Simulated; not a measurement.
# Rh2P2O4H4, PBE: a self-consistent calculation at fixed positions

Program: an electronic-structure code (development build), plane waves with its own PAW datasets. The cell is a known structure type with other elements put in, then strained and with its atoms displaced. It was generated, and needn't be a real material.

## Input

Lengths are in Å, energies in eV and positions fractional. Keys for the starting density, mixing and convergence are left out.

```yaml
crystal:
  lattice:
    - [5.5057, 0.147248, 0.030049]
    - [0.085165, 3.226515, -0.030811]
    - [-1.606773, -0.09805, 5.587769]
  atoms:
    - { symbol: Rh, position: [0.287634, 0.250824, 0.114544] }
    - { symbol: Rh, position: [0.715353, 0.753104, 0.887715] }
    - { symbol: P, position: [0.227746, 0.744936, 0.4199] }
    - { symbol: P, position: [0.774228, 0.246479, 0.56909] }
    - { symbol: O, position: [0.108503, 0.751278, 0.911353] }
    - { symbol: O, position: [0.896917, 0.251972, 0.098088] }
    - { symbol: H, position: [0.132384, 0.759701, 0.770577] }
    - { symbol: H, position: [0.869962, 0.246073, 0.236585] }
    - { symbol: O, position: [0.546667, 0.744369, 0.164584] }
    - { symbol: O, position: [0.451389, 0.239148, 0.841491] }
    - { symbol: H, position: [0.650122, 0.75081, 0.301047] }
    - { symbol: H, position: [0.341131, 0.249592, 0.700927] }
kpoints:
  mp_grid: { grid: [4, 6, 3], shift: [0.0, 0.0, 0.0] }
magnetization:
  spin_polarized: false
scf:
  occupations: { method: fermi_dirac }
hamiltonian:
  pseudopotentials: { kind: paw }
  xc: pbe
basis:
  ecutwfc: 420
```

## Result

- Free energy: -16637.9569 eV per cell, -1386.4964 eV per atom (its zero depends on the PAW datasets)
- Energy extrapolated to zero smearing: -16637.8661 eV per cell
- Valence electrons: 72
- k-points at the start of the run: 38
- Spin: not polarised

Electrons near each atom are the smooth valence density's integral over a sphere (radii in Å: Rh 1.40, P 1.39, O 0.95, H 0.66). The spheres may overlap, only waves up to 11 Å⁻¹ are summed, and the values aren't ionic charges.

| Atom | Electrons |
|---|---|
| Rh 1 | 16.66 |
| Rh 2 | 16.54 |
| P 3 | 4.33 |
| P 4 | 4.29 |
| O 5 | 5.98 |
| O 6 | 5.98 |
| H 7 | 1.39 |
| H 8 | 1.42 |
| O 9 | 6.01 |
| O 10 | 5.99 |
| H 11 | 1.48 |
| H 12 | 1.35 |

Long-wave Fourier components of the smooth valence density, as its integral over the cell times exp(-iG·r), in electrons:

| h k l | d, Å | Re | Im |
|---|---|---|---|
| 0 0 1 | 5.596 | 30.0 | -0.76 |
| 1 0 0 | 5.295 | -7.08 | -0.17 |
| 1 0 -1 | 4.501 | 8.26 | -0.30 |
| 1 0 1 | 3.413 | -12.3 | -0.17 |
| 0 1 0 | 3.223 | 0.31 | 0.00 |
| 0 1 -1 | 2.817 | 9.66 | -0.46 |
| 1 1 0 | 2.811 | -14.2 | 0.15 |
| 1 0 -2 | 2.807 | 15.9 | 0.22 |
| 0 0 2 | 2.798 | 2.17 | 0.09 |
| 0 1 1 | 2.769 | -9.18 | 0.79 |
| 1 -1 0 | 2.699 | 13.6 | 0.10 |
| 1 1 -1 | 2.691 | -4.94 | 0.72 |
| 2 0 -1 | 2.691 | -11.4 | 0.40 |
| 2 0 0 | 2.648 | -11.2 | 0.35 |

This state isn't known to be the ground state.
